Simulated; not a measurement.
# Ge4S4, a composed functional: a self-consistent calculation at fixed positions

Program: an electronic-structure code (development build), plane waves with its own PAW datasets. The cell is a known structure type with other elements put in, at an estimated volume, with no exact symmetry. It was generated, and needn't be a real material.

## Input

Lengths are in Å, energies in eV and positions fractional. Keys for the starting density, mixing and convergence are left out.

```yaml
crystal:
  lattice:
    - [4.23853659, -0.00095247, 0.00077425]
    - [-0.00083069, 3.69341982, 0.00014851]
    - [0.00190791, 0.00041782, 10.43919158]
  atoms:
    - { symbol: Ge, position: [0.118599, 0.266967, 0.878054] }
    - { symbol: Ge, position: [0.418863, 0.215148, 0.367639] }
    - { symbol: Ge, position: [0.603932, 0.758435, 0.616549] }
    - { symbol: Ge, position: [0.883482, 0.743346, 0.112069] }
    - { symbol: S, position: [0.506082, 0.229362, 0.139767] }
    - { symbol: S, position: [0.99671, 0.211001, 0.648989] }
    - { symbol: S, position: [0.015739, 0.802693, 0.363172] }
    - { symbol: S, position: [0.511493, 0.704318, 0.847169] }
kpoints:
  mp_grid: { grid: [4, 5, 2], shift: [0.0, 0.5, 0.0] }
magnetization:
  spin_polarized: false
scf:
  occupations: { method: gaussian, width: 0.0119 }
  lower_state_search: "off"
hamiltonian:
  pseudopotentials: { kind: paw }
  xc: { exchange: b88, correlation: pbe }
basis:
  ecutwfc: 420
```

## Result

- Free energy: -20844.0458 eV per cell, -2605.5057 eV per atom (its zero depends on the PAW datasets)
- Energy extrapolated to zero smearing: -20844.0458 eV per cell
- Valence electrons: 80
- k-points at the start of the run: 22
- Spin: not polarised

Electrons near each atom are the smooth valence density's integral over a sphere (radii in Å: Ge 1.40, S 1.32). The spheres may overlap, only waves up to 11 Å⁻¹ are summed, and the values aren't ionic charges.

| Atom | Electrons |
|---|---|
| Ge 1 | 12.75 |
| Ge 2 | 12.79 |
| Ge 3 | 12.71 |
| Ge 4 | 12.66 |
| S 5 | 5.36 |
| S 6 | 5.32 |
| S 7 | 5.28 |
| S 8 | 5.34 |

Long-wave Fourier components of the smooth valence density, as its integral over the cell times exp(-iG·r), in electrons:

| h k l | d, Å | Re | Im |
|---|---|---|---|
| 0 0 1 | 10.439 | 0.66 | 0.22 |
| 0 0 2 | 5.220 | -1.76 | 0.17 |
| 1 0 0 | 4.239 | -2.07 | 1.33 |
| 1 0 1 | 3.928 | 16.8 | 0.86 |
| 1 0 -1 | 3.927 | 14.8 | -2.23 |
| 0 1 0 | 3.693 | 2.72 | 0.05 |
| 0 1 1 | 3.482 | -5.14 | -3.85 |
| 0 1 -1 | 3.482 | -3.70 | 2.18 |
| 0 0 3 | 3.480 | 1.97 | -0.40 |
| 1 0 2 | 3.291 | 26.3 | 1.25 |
| 1 0 -2 | 3.290 | -22.9 | 2.41 |
| 0 1 2 | 3.015 | 27.7 | 3.22 |
| 0 1 -2 | 3.015 | -28.5 | 2.93 |
| 1 -1 0 | 2.785 | 20.5 | -1.04 |

This state isn't known to be the ground state.
